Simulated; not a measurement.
# Mo2O6C2H2, r2SCAN: a self-consistent calculation at fixed positions

Program: an electronic-structure code (development build), plane waves with its own PAW datasets. The cell is a known structure type with other elements put in, at an estimated volume. It was generated, and needn't be a real material.

## Input

Lengths are in Å, energies in eV and positions fractional. Keys for the starting density, mixing and convergence are left out.

```yaml
crystal:
  lattice:
    - [-0.24116193, 5.02449266, 0.0]
    - [6.33664137, 2.51224583, 0.0]
    - [0.83549446, 0.00071768, -3.32721692]
  atoms:
    - { symbol: Mo, position: [0.32784, 0.32442, 0.70458] }
    - { symbol: Mo, position: [0.67216, 0.67558, 0.29542] }
    - { symbol: O, position: [0.80039, 0.37622, 0.9043] }
    - { symbol: O, position: [0.19961, 0.62378, 0.0957] }
    - { symbol: O, position: [0.71836, 0.15088, 0.2702] }
    - { symbol: O, position: [0.28164, 0.84912, 0.7298] }
    - { symbol: O, position: [0.10068, 0.15664, 0.2655] }
    - { symbol: O, position: [0.89932, 0.84336, 0.7345] }
    - { symbol: C, position: [0.8801, 0.232, 0.138] }
    - { symbol: C, position: [0.1199, 0.768, 0.862] }
    - { symbol: H, position: [0.808599, 0.044301, 0.45357] }
    - { symbol: H, position: [0.191401, 0.955699, 0.54643] }
kpoints:
  mp_grid: { grid: [4, 3, 5], shift: [0.0, 0.0, 0.0] }
magnetization:
  spin_polarized: false
scf:
  occupations: { method: fermi_dirac }
  lower_state_search: "off"
hamiltonian:
  pseudopotentials: { kind: paw }
  xc: r2scan
basis:
  ecutwfc: 500
```

## Result

- Free energy: -13855.9715 eV per cell, -1154.6643 eV per atom (its zero depends on the PAW datasets)
- Energy extrapolated to zero smearing: -13855.8538 eV per cell
- Valence electrons: 74
- k-points at the start of the run: 31
- Spin: not polarised

Electrons near each atom are the smooth valence density's integral over a sphere (radii in Å: Mo 1.40, O 0.95, C 1.06, H 0.66). The spheres may overlap, only waves up to 11 Å⁻¹ are summed, and the values aren't ionic charges.

| Atom | Electrons |
|---|---|
| Mo 1 | 12.27 |
| Mo 2 | 12.27 |
| O 3 | 6.41 |
| O 4 | 6.41 |
| O 5 | 6.55 |
| O 6 | 6.55 |
| O 7 | 6.42 |
| O 8 | 6.42 |
| C 9 | 8.63 |
| C 10 | 8.63 |
| H 11 | 1.56 |
| H 12 | 1.56 |

Long-wave Fourier components of the smooth valence density, as its integral over the cell times exp(-iG·r), in electrons:

| h k l | d, Å | Re | Im |
|---|---|---|---|
| 0 1 0 | 6.256 | -3.77 | 0.00 |
| 1 0 0 | 4.739 | 4.53 | 0.00 |
| 1 1 0 | 4.589 | 4.41 | 0.00 |
| 0 0 1 | 3.327 | 2.59 | 0.00 |
| 0 1 1 | 3.288 | -5.92 | 0.00 |
| 1 -1 0 | 3.285 | 6.11 | 0.00 |
| 1 2 0 | 3.138 | 6.88 | 0.00 |
| 0 2 0 | 3.128 | -19.0 | 0.00 |
| 1 0 -1 | 2.849 | -8.30 | 0.00 |
| 1 1 1 | 2.816 | -5.01 | 0.00 |
| 0 1 -1 | 2.680 | -3.36 | 0.00 |
| 0 2 1 | 2.619 | -31.1 | 0.00 |
| 1 0 1 | 2.612 | 17.0 | 0.00 |
| 1 -1 -1 | 2.600 | -22.0 | 0.00 |

This state isn't known to be the ground state.
